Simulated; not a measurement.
# La2Au4, RPBE: a self-consistent calculation at fixed positions

Program: an electronic-structure code (development build), plane waves with its own PAW datasets. The cell is a known structure type with other elements put in, at an estimated volume, with no exact symmetry. It was generated, and needn't be a real material.

## Input

Lengths are in Å, energies in eV and positions fractional. Keys for the starting density, mixing and convergence are left out.

```yaml
crystal:
  lattice:
    - [-0.01637958, 3.92730014, 3.9720619]
    - [3.96027272, 0.08146909, 3.87421422]
    - [4.05741198, 3.92659172, -0.01567116]
  atoms:
    - { symbol: La, position: [0.007094, 0.010453, 0.015428] }
    - { symbol: La, position: [0.198943, 0.238307, 0.309729] }
    - { symbol: Au, position: [0.601257, 0.665932, 0.593017] }
    - { symbol: Au, position: [0.127397, 0.607402, 0.651719] }
    - { symbol: Au, position: [0.63408, 0.617709, 0.13498] }
    - { symbol: Au, position: [0.601823, 0.127678, 0.639923] }
kpoints:
  mp_grid: { grid: [4, 4, 4], shift: [0.0, 0.0, 0.0] }
magnetization:
  spin_polarized: false
scf:
  occupations: { method: fermi_dirac }
  lower_state_search: "off"
hamiltonian:
  pseudopotentials: { kind: paw }
  xc: rpbe
basis:
  ecutwfc: 420
```

## Result

- Free energy: -65175.2939 eV per cell, -10862.5490 eV per atom (its zero depends on the PAW datasets)
- Energy extrapolated to zero smearing: -65175.2025 eV per cell
- Valence electrons: 98
- k-points at the start of the run: 36
- Spin: not polarised

Electrons near each atom are the smooth valence density's integral over a sphere (radii in Å: La 1.40, Au 1.40). The spheres may overlap, only waves up to 11 Å⁻¹ are summed, and the values aren't ionic charges.

| Atom | Electrons |
|---|---|
| La 1 | 8.33 |
| La 2 | 8.37 |
| Au 3 | 18.06 |
| Au 4 | 18.04 |
| Au 5 | 18.03 |
| Au 6 | 18.05 |

Long-wave Fourier components of the smooth valence density, as its integral over the cell times exp(-iG·r), in electrons:

| h k l | d, Å | Re | Im |
|---|---|---|---|
| 1 0 0 | 4.597 | -15.1 | 11.9 |
| 0 0 1 | 4.594 | -17.0 | 14.2 |
| 1 1 1 | 4.574 | -17.3 | -14.0 |
| 0 1 0 | 4.448 | -12.9 | 14.7 |
| 0 1 1 | 4.015 | 0.37 | 0.78 |
| 1 1 0 | 3.929 | -4.50 | -3.03 |
| 1 0 1 | 3.885 | 9.80 | 0.04 |
| 1 0 -1 | 2.850 | 6.11 | 2.82 |
| 1 1 2 | 2.822 | 6.85 | -7.29 |
| 2 1 1 | 2.793 | 6.69 | -0.85 |
| 1 2 1 | 2.768 | 6.76 | 1.14 |
| 1 -1 0 | 2.763 | 6.00 | 3.68 |
| 0 1 -1 | 2.733 | 4.83 | -2.25 |
| 0 1 2 | 2.438 | 17.0 | 14.8 |

This state isn't known to be the ground state.
